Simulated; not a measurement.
# Ca8Ga8Pt8, a composed functional: a self-consistent calculation at fixed positions

Program: an electronic-structure code (development build), plane waves with its own PAW datasets. The cell is disordered. It was generated, and needn't be a real material.

## Input

Lengths are in Å, energies in eV and positions fractional. Keys for the starting density, mixing and convergence are left out.

```yaml
crystal:
  lattice:
    - [7.353652, 1.503154, -0.111467]
    - [-0.335294, 7.422298, -0.511494]
    - [0.116492, 0.053656, 8.873503]
  atoms:
    - { symbol: Ca, position: [0.629162, 0.723991, 0.142524] }
    - { symbol: Ca, position: [0.432411, 0.378436, 0.435722] }
    - { symbol: Ca, position: [0.157859, 0.66865, 0.837203] }
    - { symbol: Ca, position: [0.726739, 0.0373, 0.362062] }
    - { symbol: Ca, position: [0.710058, 0.244394, 0.67916] }
    - { symbol: Ca, position: [0.928888, 0.388024, 0.07631] }
    - { symbol: Ca, position: [0.50176, 0.844275, 0.691159] }
    - { symbol: Ca, position: [0.746748, 0.047489, 0.981336] }
    - { symbol: Ga, position: [0.350668, 0.208294, 0.689498] }
    - { symbol: Ga, position: [0.09422, 0.294039, 0.50929] }
    - { symbol: Ga, position: [0.089445, 0.922106, 0.285179] }
    - { symbol: Ga, position: [0.165646, 0.972213, 0.568103] }
    - { symbol: Ga, position: [0.342195, 0.079121, 0.217857] }
    - { symbol: Ga, position: [0.048076, 0.264842, 0.788368] }
    - { symbol: Ga, position: [0.384794, 0.207415, 0.971866] }
    - { symbol: Ga, position: [0.577365, 0.355474, 0.150211] }
    - { symbol: Pt, position: [0.788188, 0.638911, 0.848733] }
    - { symbol: Pt, position: [0.115433, 0.632757, 0.514871] }
    - { symbol: Pt, position: [0.879058, 0.87271, 0.665205] }
    - { symbol: Pt, position: [0.789387, 0.48286, 0.454216] }
    - { symbol: Pt, position: [0.195824, 0.587944, 0.200474] }
    - { symbol: Pt, position: [0.384087, 0.762775, 0.391853] }
    - { symbol: Pt, position: [0.13213, 0.020673, 0.99362] }
    - { symbol: Pt, position: [0.507144, 0.489392, 0.899558] }
kpoints:
  mp_grid: { grid: [3, 3, 2], shift: [0.5, 0.0, 0.0] }
magnetization:
  spin_polarized: false
scf:
  occupations: { method: fermi_dirac }
  lower_state_search: "off"
hamiltonian:
  pseudopotentials: { kind: paw }
  xc: { exchange: b88, correlation: lyp }
basis:
  ecutwfc: 420
```

## Result

- Free energy: -145323.5779 eV per cell, -6055.1491 eV per atom (its zero depends on the PAW datasets)
- Energy extrapolated to zero smearing: -145323.3844 eV per cell
- Valence electrons: 328
- k-points at the start of the run: 10
- Spin: not polarised

Electrons near each atom are the smooth valence density's integral over a sphere (radii in Å: Ca 1.40, Ga 1.40, Pt 1.40). The spheres may overlap, only waves up to 11 Å⁻¹ are summed, and the values aren't ionic charges.

| Atom | Electrons |
|---|---|
| Ca 1 | 8.62 |
| Ca 2 | 8.76 |
| Ca 3 | 8.63 |
| Ca 4 | 8.56 |
| Ca 5 | 8.74 |
| Ca 6 | 8.63 |
| Ca 7 | 8.63 |
| Ca 8 | 8.65 |
| Ga 9 | 12.42 |
| Ga 10 | 12.30 |
| Ga 11 | 12.23 |
| Ga 12 | 12.39 |
| Ga 13 | 12.16 |
| Ga 14 | 12.23 |
| Ga 15 | 12.37 |
| Ga 16 | 12.28 |
| Pt 17 | 17.09 |
| Pt 18 | 17.13 |
| Pt 19 | 17.10 |
| Pt 20 | 16.85 |
| Pt 21 | 16.95 |
| Pt 22 | 17.17 |
| Pt 23 | 17.07 |
| Pt 24 | 17.14 |

Long-wave Fourier components of the smooth valence density, as the integral over the cell of the density times exp(-iG·r), in electrons:

| h k l | d, Å | Re | Im |
|---|---|---|---|
| 0 0 1 | 8.856 | -9.21 | 10.2 |
| 1 0 0 | 7.414 | 10.7 | -29.6 |
| 0 1 0 | 7.341 | -8.50 | 0.71 |
| 0 1 -1 | 5.838 | -8.90 | -22.7 |
| 1 0 1 | 5.711 | -42.5 | 27.0 |
| 1 1 0 | 5.680 | 11.5 | -6.32 |
| 1 0 -1 | 5.659 | 0.23 | -5.51 |
| 0 1 1 | 5.482 | 8.23 | -16.7 |
| 1 1 -1 | 4.876 | 1.25 | 22.0 |
| 1 -1 0 | 4.850 | 17.1 | -36.6 |
| 1 1 1 | 4.692 | -2.01 | -23.1 |
| 0 0 2 | 4.428 | 12.0 | 5.32 |
| 1 -1 1 | 4.343 | 30.2 | 19.5 |
| 1 -1 -1 | 4.170 | 29.4 | -41.8 |

This state isn't known to be the ground state.
